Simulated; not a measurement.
# CsTeAg5S, r2SCAN: a self-consistent calculation at fixed positions

Program: an electronic-structure code (development build), plane waves with its own PAW datasets. The cell is a crystal's, with a point defect. It was generated, and needn't be a real material.

## Input

Lengths are in Å, energies in eV and positions fractional. Keys for the starting density, mixing and convergence are left out.

```yaml
crystal:
  lattice:
    - [4.148303, 0.201146, -0.093734]
    - [0.201146, 4.160558, 0.000674]
    - [-0.244296, 0.001757, 11.015936]
  atoms:
    - { symbol: Cs, position: [0.498283, 0.528113, 0.492702] }
    - { symbol: Te, position: [0.47376, 0.503507, 0.987467] }
    - { symbol: Ag, position: [0.001589, 0.978994, 0.99896] }
    - { symbol: Ag, position: [0.004238, 0.481275, 0.200369] }
    - { symbol: Ag, position: [0.476951, 0.99449, 0.195589] }
    - { symbol: Ag, position: [0.001033, 0.477913, 0.804044] }
    - { symbol: Ag, position: [0.479845, 0.031325, 0.828878] }
    - { symbol: S, position: [0.020595, 0.025371, 0.676474] }
kpoints:
  mp_grid: { grid: [4, 4, 2], shift: [0.0, 0.0, 0.0] }
magnetization:
  spin_polarized: false
scf:
  occupations: { method: gaussian, width: 0.076 }
  lower_state_search: "off"
hamiltonian:
  pseudopotentials: { kind: paw }
  xc: r2scan
basis:
  ecutwfc: 500
```

## Result

- Free energy: -51606.5108 eV per cell, -6450.8139 eV per atom (its zero depends on the PAW datasets)
- Energy extrapolated to zero smearing: -51606.5085 eV per cell
- Valence electrons: 126
- k-points at the start of the run: 20
- Spin: not polarised

Electrons near each atom are the smooth valence density's integral over a sphere (radii in Å: Cs 1.40, Te 1.40, Ag 1.40, S 1.32). The spheres may overlap, only waves up to 11 Å⁻¹ are summed, and the values aren't ionic charges.

| Atom | Electrons |
|---|---|
| Cs 1 | 6.69 |
| Te 2 | 14.29 |
| Ag 3 | 18.16 |
| Ag 4 | 17.99 |
| Ag 5 | 18.00 |
| Ag 6 | 18.26 |
| Ag 7 | 18.28 |
| S 8 | 5.41 |

Long-wave Fourier components of the smooth valence density, as its integral over the cell times exp(-iG·r), in electrons:

| h k l | d, Å | Re | Im |
|---|---|---|---|
| 0 0 1 | 11.008 | 49.5 | 4.71 |
| 0 0 2 | 5.504 | -15.5 | 3.08 |
| 0 1 0 | 4.146 | 2.42 | -3.87 |
| 1 0 0 | 4.131 | 2.99 | -7.27 |
| 1 0 -1 | 3.926 | 4.07 | -7.02 |
| 0 1 1 | 3.884 | 12.3 | 0.96 |
| 0 1 -1 | 3.875 | 4.62 | -2.43 |
| 1 0 1 | 3.812 | 3.80 | -0.05 |
| 0 0 3 | 3.669 | -25.8 | 9.08 |
| 1 0 -2 | 3.377 | -5.82 | 7.77 |
| 0 1 2 | 3.317 | 3.80 | 4.52 |
| 0 1 -2 | 3.306 | -0.70 | 9.00 |
| 1 0 2 | 3.235 | -5.37 | -5.00 |
| 1 1 0 | 3.079 | -23.0 | -2.65 |

This state isn't known to be the ground state.
